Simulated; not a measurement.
# Sm2Rb2Cd2Se6, PBE: a self-consistent calculation at fixed positions

Program: an electronic-structure code (development build), plane waves with its own PAW datasets. The cell is a known structure type with other elements put in, then strained and with its atoms displaced. It was generated, and needn't be a real material.

## Input

Lengths are in Å, energies in eV and positions fractional. Keys for the starting density, mixing and convergence are left out.

```yaml
crystal:
  lattice:
    - [4.216991, 0.000243, 0.002698]
    - [2.108049, -7.902601, 0.053187]
    - [-0.007029, 0.073594, -11.043904]
  atoms:
    - { symbol: Sm, position: [0.977121, 0.998971, 0.998766] }
    - { symbol: Sm, position: [0.004684, 0.98529, 0.496342] }
    - { symbol: Rb, position: [0.779439, 0.492901, 0.749223] }
    - { symbol: Rb, position: [0.216867, 0.491531, 0.264642] }
    - { symbol: Cd, position: [0.453585, 0.063071, 0.743483] }
    - { symbol: Cd, position: [0.533525, 0.922578, 0.244704] }
    - { symbol: Se, position: [0.363192, 0.245044, 0.951397] }
    - { symbol: Se, position: [0.611156, 0.761421, 0.45715] }
    - { symbol: Se, position: [0.651661, 0.744797, 0.038399] }
    - { symbol: Se, position: [0.357143, 0.253442, 0.558588] }
    - { symbol: Se, position: [0.073119, 0.876513, 0.750124] }
    - { symbol: Se, position: [0.951052, 0.104664, 0.247909] }
kpoints:
  mp_grid: { grid: [5, 3, 2], shift: [0.0, 0.5, 0.5] }
magnetization:
  spin_polarized: false
scf:
  occupations: { method: fermi_dirac }
  lower_state_search: "off"
hamiltonian:
  pseudopotentials: { kind: paw }
  xc: pbe
basis:
  ecutwfc: 420
```

## Result

- Free energy: -72353.3634 eV per cell, -6029.4470 eV per atom (its zero depends on the PAW datasets)
- Energy extrapolated to zero smearing: -72352.5523 eV per cell
- Valence electrons: 186
- k-points at the start of the run: 15
- Spin: not polarised

Electrons near each atom are the smooth valence density's integral over a sphere (radii in Å: Sm 1.40, Rb 1.40, Cd 1.40, Se 1.40). The spheres may overlap, only waves up to 11 Å⁻¹ are summed, and the values aren't ionic charges.

| Atom | Electrons |
|---|---|
| Sm 1 | 13.69 |
| Sm 2 | 13.70 |
| Rb 3 | 7.46 |
| Rb 4 | 7.44 |
| Cd 5 | 18.90 |
| Cd 6 | 18.89 |
| Se 7 | 15.03 |
| Se 8 | 15.10 |
| Se 9 | 15.02 |
| Se 10 | 15.04 |
| Se 11 | 15.16 |
| Se 12 | 15.19 |

Long-wave Fourier components of the smooth valence density, as its integral over the cell times exp(-iG·r), in electrons:

| h k l | d, Å | Re | Im |
|---|---|---|---|
| 0 0 1 | 11.043 | -0.28 | 2.26 |
| 0 1 0 | 7.902 | 70.0 | 3.44 |
| 0 1 -1 | 6.467 | -13.3 | 0.04 |
| 0 1 1 | 6.386 | 13.3 | -1.65 |
| 0 0 2 | 5.522 | -3.88 | -1.70 |
| 0 1 -2 | 4.554 | -11.6 | 3.29 |
| 0 1 2 | 4.498 | -16.0 | -0.04 |
| 1 0 0 | 4.075 | -16.5 | -2.82 |
| 1 1 0 | 4.074 | -26.2 | -1.55 |
| 0 2 0 | 3.951 | 4.87 | 6.16 |
| 1 1 -1 | 3.828 | 11.7 | 3.12 |
| 1 0 1 | 3.825 | 19.2 | 3.20 |
| 1 0 -1 | 3.820 | -15.7 | 6.52 |
| 1 1 1 | 3.817 | -14.2 | 0.00 |

This state isn't known to be the ground state.
